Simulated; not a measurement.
# InRbI3, BLYP: a self-consistent calculation at fixed positions

Program: an electronic-structure code (development build), plane waves with its own PAW datasets. The cell is a known structure type with other elements put in, at an estimated volume. It was generated, and needn't be a real material.

## Input

Lengths are in Å, energies in eV and positions fractional. Keys for the starting density, mixing and convergence are left out.

```yaml
crystal:
  lattice:
    - [6.030544, 0.0, 0.0]
    - [0.0, 6.030544, 0.0]
    - [0.0, 0.0, 6.030544]
  atoms:
    - { symbol: In, position: [0.0, 0.0, 0.0] }
    - { symbol: Rb, position: [0.5, 0.5, 0.5] }
    - { symbol: I, position: [0.5, 0.0, 0.0] }
    - { symbol: I, position: [0.0, 0.5, 0.0] }
    - { symbol: I, position: [0.0, 0.0, 0.5] }
kpoints:
  mp_grid: { grid: [3, 3, 3], shift: [0.5, 0.5, 0.5] }
magnetization:
  spin_polarized: false
scf:
  occupations: { method: gaussian, width: 0.1277 }
  lower_state_search: "off"
hamiltonian:
  pseudopotentials: { kind: paw }
  xc: blyp
basis:
  ecutwfc: 420
```

## Result

- Free energy: -31490.0770 eV per cell, -6298.0154 eV per atom (its zero depends on the PAW datasets)
- Energy extrapolated to zero smearing: -31490.0611 eV per cell
- Valence electrons: 73
- k-points at the start of the run: 4
- Spin: not polarised

Electrons near each atom are the smooth valence density's integral over a sphere (radii in Å: In 1.40, Rb 1.40, I 1.40). The spheres may overlap, only waves up to 11 Å⁻¹ are summed, and the values aren't ionic charges.

| Atom | Electrons |
|---|---|
| In 1 | 11.36 |
| Rb 2 | 7.40 |
| I 3 | 15.12 |
| I 4 | 15.12 |
| I 5 | 15.12 |

Long-wave Fourier components of the smooth valence density, as its integral over the cell times exp(-iG·r), in electrons:

| h k l | d, Å | Re | Im |
|---|---|---|---|
| 0 0 1 | 6.030 | 18.7 | 0.00 |
| 0 1 0 | 6.030 | 18.7 | 0.00 |
| 1 0 0 | 6.030 | 18.7 | 0.00 |
| 0 1 1 | 4.264 | 2.36 | 0.00 |
| 0 1 -1 | 4.264 | 2.36 | 0.00 |
| 1 0 1 | 4.264 | 2.36 | 0.00 |
| 1 0 -1 | 4.264 | 2.36 | 0.00 |
| 1 1 0 | 4.264 | 2.36 | 0.00 |
| 1 -1 0 | 4.264 | 2.36 | 0.00 |
| 1 1 1 | 3.482 | -30.6 | 0.00 |
| 1 1 -1 | 3.482 | -30.6 | 0.00 |
| 1 -1 1 | 3.482 | -30.6 | 0.00 |
| 1 -1 -1 | 3.482 | -30.6 | 0.00 |
| 0 0 2 | 3.015 | 42.3 | 0.00 |

This state isn't known to be the ground state.
